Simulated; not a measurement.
# Bi2Ag2K4, a composed functional: a self-consistent calculation at fixed positions

Program: an electronic-structure code (development build), plane waves with its own PAW datasets. The cell is strained, with displaced atoms. It was generated, and needn't be a real material.

## Input

Lengths are in Å, energies in eV and positions fractional. Keys for the starting density, mixing and convergence are left out.

```yaml
crystal:
  lattice:
    - [5.416897, 4.323384, 0.098305]
    - [5.380496, -4.277513, -0.093987]
    - [-0.002588, -0.145252, -6.324204]
  atoms:
    - { symbol: Bi, position: [0.25636, 0.732831, 0.74338] }
    - { symbol: Bi, position: [0.738092, 0.255924, 0.212027] }
    - { symbol: Ag, position: [0.510312, 0.511761, 0.978986] }
    - { symbol: Ag, position: [0.509332, 0.520526, 0.485022] }
    - { symbol: K, position: [0.686261, 0.000315, 0.754072] }
    - { symbol: K, position: [0.31169, 0.995922, 0.231008] }
    - { symbol: K, position: [0.014884, 0.660545, 0.326141] }
    - { symbol: K, position: [0.006618, 0.265948, 0.785873] }
kpoints:
  mp_grid: { grid: [3, 3, 3], shift: [0.5, 0.5, 0.0] }
magnetization:
  spin_polarized: false
scf:
  occupations: { method: gaussian, width: 0.0168 }
  lower_state_search: "off"
hamiltonian:
  pseudopotentials: { kind: paw }
  xc: { exchange: r2scan, correlation: pbe }
basis:
  ecutwfc: 500
```

## Result

- Free energy: -46197.6860 eV per cell, -5774.7108 eV per atom (its zero depends on the PAW datasets)
- Energy extrapolated to zero smearing: -46197.6860 eV per cell
- Valence electrons: 104
- k-points at the start of the run: 14
- Spin: not polarised

Electrons near each atom are the smooth valence density's integral over a sphere (radii in Å: Bi 1.40, Ag 1.40, K 1.40). The spheres may overlap, only waves up to 11 Å⁻¹ are summed, and the values aren't ionic charges.

| Atom | Electrons |
|---|---|
| Bi 1 | 13.08 |
| Bi 2 | 13.04 |
| Ag 3 | 18.28 |
| Ag 4 | 18.07 |
| K 5 | 7.83 |
| K 6 | 7.83 |
| K 7 | 7.85 |
| K 8 | 7.84 |

Long-wave Fourier components of the smooth valence density, as the integral over the cell of the density times exp(-iG·r), in electrons:

| h k l | d, Å | Re | Im |
|---|---|---|---|
| 1 0 0 | 6.752 | -26.8 | 1.05 |
| 0 1 0 | 6.697 | -26.0 | 2.49 |
| 0 0 1 | 6.319 | 1.74 | 1.69 |
| 1 1 0 | 5.399 | 47.7 | -4.92 |
| 1 0 -1 | 4.699 | -11.9 | 2.65 |
| 0 1 1 | 4.678 | -8.31 | -6.98 |
| 1 0 1 | 4.533 | 7.59 | 3.16 |
| 0 1 -1 | 4.518 | 12.8 | -9.11 |
| 1 -1 0 | 4.297 | -0.37 | 2.96 |
| 1 1 -1 | 4.106 | 3.71 | -6.01 |
| 1 1 1 | 4.104 | 1.91 | -1.45 |
| 1 -1 -1 | 3.631 | 22.0 | -1.43 |
| 1 -1 1 | 3.481 | -22.7 | 4.82 |
| 2 0 0 | 3.376 | 12.6 | -5.55 |

This state isn't known to be the ground state.
